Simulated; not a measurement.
# Tl3AsS3, PBE: a self-consistent calculation at fixed positions

Program: an electronic-structure code (development build), plane waves with its own PAW datasets. The cell is strained, with displaced atoms. It was generated, and needn't be a real material.

## Input

Lengths are in Å, energies in eV and positions fractional. Keys for the starting density, mixing and convergence are left out.

```yaml
crystal:
  lattice:
    - [6.184502, 0.001837, -0.002893]
    - [-1.689418, 5.938515, 0.004748]
    - [-1.694429, -2.232155, 5.503982]
  atoms:
    - { symbol: Tl, position: [0.994401, 0.999495, 0.618845] }
    - { symbol: Tl, position: [0.606574, 0.971354, 0.971215] }
    - { symbol: Tl, position: [0.012807, 0.617912, 0.021061] }
    - { symbol: As, position: [0.448649, 0.426072, 0.435792] }
    - { symbol: S, position: [0.423658, 0.414366, 0.057512] }
    - { symbol: S, position: [0.054852, 0.431946, 0.428273] }
    - { symbol: S, position: [0.444273, 0.080178, 0.422954] }
kpoints:
  mp_grid: { grid: [3, 3, 3], shift: [0.0, 0.5, 0.5] }
magnetization:
  spin_polarized: false
scf:
  occupations: { method: cold, width: 0.1012 }
  lower_state_search: "off"
hamiltonian:
  pseudopotentials: { kind: paw }
  xc: pbe
basis:
  ecutwfc: 420
```

## Result

- Free energy: -41896.7117 eV per cell, -5985.2445 eV per atom (its zero depends on the PAW datasets)
- Energy extrapolated to zero smearing: -41896.7117 eV per cell
- Valence electrons: 72
- k-points at the start of the run: 14
- Spin: not polarised

Electrons near each atom are the smooth valence density's integral over a sphere (radii in Å: Tl 1.40, As 1.40, S 1.32). The spheres may overlap, only waves up to 11 Å⁻¹ are summed, and the values aren't ionic charges.

| Atom | Electrons |
|---|---|
| Tl 1 | 11.14 |
| Tl 2 | 11.13 |
| Tl 3 | 11.15 |
| As 4 | 14.20 |
| S 5 | 5.25 |
| S 6 | 5.17 |
| S 7 | 5.39 |

Long-wave Fourier components of the smooth valence density, as its integral over the cell times exp(-iG·r), in electrons:

| h k l | d, Å | Re | Im |
|---|---|---|---|
| 1 0 0 | 5.510 | -3.85 | -3.52 |
| 0 1 0 | 5.505 | -2.94 | -3.55 |
| 0 0 1 | 5.505 | -3.05 | -3.45 |
| 1 0 -1 | 4.934 | 7.13 | -0.77 |
| 1 -1 0 | 4.931 | 6.26 | -0.61 |
| 0 1 -1 | 4.925 | 6.30 | -0.20 |
| 1 -1 -1 | 3.675 | -17.7 | 0.11 |
| 1 1 -1 | 3.673 | -22.3 | 0.54 |
| 1 -1 1 | 3.670 | -23.3 | 4.40 |
| 1 1 0 | 3.320 | -1.40 | 19.7 |
| 0 1 1 | 3.319 | -0.81 | 23.6 |
| 1 0 1 | 3.318 | -1.25 | 15.5 |
| 2 0 -1 | 2.949 | -10.0 | -9.98 |
| 2 -1 0 | 2.947 | -10.8 | -8.08 |

This state isn't known to be the ground state.
